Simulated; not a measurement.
# Al3Ge2Tb2, r2SCAN: a self-consistent calculation at fixed positions

Program: an electronic-structure code (development build), plane waves with its own PAW datasets. The cell is a known structure type with other elements put in, then strained and with its atoms displaced. It was generated, and needn't be a real material.

## Input

Lengths are in Å, energies in eV and positions fractional. Keys for the starting density, mixing and convergence are left out.

```yaml
crystal:
  lattice:
    - [0.02273, 3.964966, 0.122774]
    - [5.120084, -1.953832, -0.111896]
    - [1.347001, -0.189825, -6.324508]
  atoms:
    - { symbol: Al, position: [0.001366, 0.956834, 0.995841] }
    - { symbol: Al, position: [0.316916, 0.590991, 0.859061] }
    - { symbol: Al, position: [0.729903, 0.389285, 0.136925] }
    - { symbol: Ge, position: [0.056736, 0.222526, 0.346119] }
    - { symbol: Ge, position: [0.924097, 0.817892, 0.645653] }
    - { symbol: Tb, position: [0.627084, 0.250565, 0.684617] }
    - { symbol: Tb, position: [0.402517, 0.793016, 0.319413] }
kpoints:
  mp_grid: { grid: [5, 4, 3], shift: [0.5, 0.5, 0.0] }
magnetization:
  spin_polarized: false
scf:
  occupations: { method: fermi_dirac }
  lower_state_search: standard
hamiltonian:
  pseudopotentials: { kind: paw }
  xc: r2scan
basis:
  ecutwfc: 500
```

## Result

- Free energy: -30131.8999 eV per cell, -4304.5571 eV per atom (its zero depends on the PAW datasets)
- Energy extrapolated to zero smearing: -30131.7877 eV per cell
- Valence electrons: 75
- k-points at the start of the run: 30
- Spin: not polarised

Electrons near each atom are the smooth valence density's integral over a sphere (radii in Å: Al 1.40, Ge 1.40, Tb 1.40). The spheres may overlap, only waves up to 11 Å⁻¹ are summed, and the values aren't ionic charges.

| Atom | Electrons |
|---|---|
| Al 1 | 2.18 |
| Al 2 | 2.21 |
| Al 3 | 2.44 |
| Ge 4 | 13.44 |
| Ge 5 | 13.37 |
| Tb 6 | 16.95 |
| Tb 7 | 16.98 |

Long-wave Fourier components of the smooth valence density, as its integral over the cell times exp(-iG·r), in electrons:

| h k l | d, Å | Re | Im |
|---|---|---|---|
| 0 0 1 | 6.302 | -23.7 | -0.14 |
| 0 1 0 | 5.007 | 10.0 | -1.19 |
| 0 1 1 | 4.419 | 1.53 | -1.33 |
| 1 0 0 | 3.713 | 0.00 | 3.16 |
| 1 -1 0 | 3.651 | -5.61 | 1.65 |
| 0 1 -1 | 3.559 | -11.5 | 1.41 |
| 1 -1 -1 | 3.366 | -26.5 | -4.25 |
| 1 0 1 | 3.231 | -22.8 | -0.92 |
| 1 0 -1 | 3.168 | 16.9 | -1.71 |
| 0 0 2 | 3.151 | -21.7 | 0.10 |
| 1 -1 1 | 2.987 | 24.8 | 1.64 |
| 0 1 2 | 2.976 | -2.95 | 2.05 |
| 1 1 0 | 2.583 | 8.98 | -2.32 |
| 1 -1 -2 | 2.566 | 29.6 | 2.45 |

This state isn't known to be the ground state.
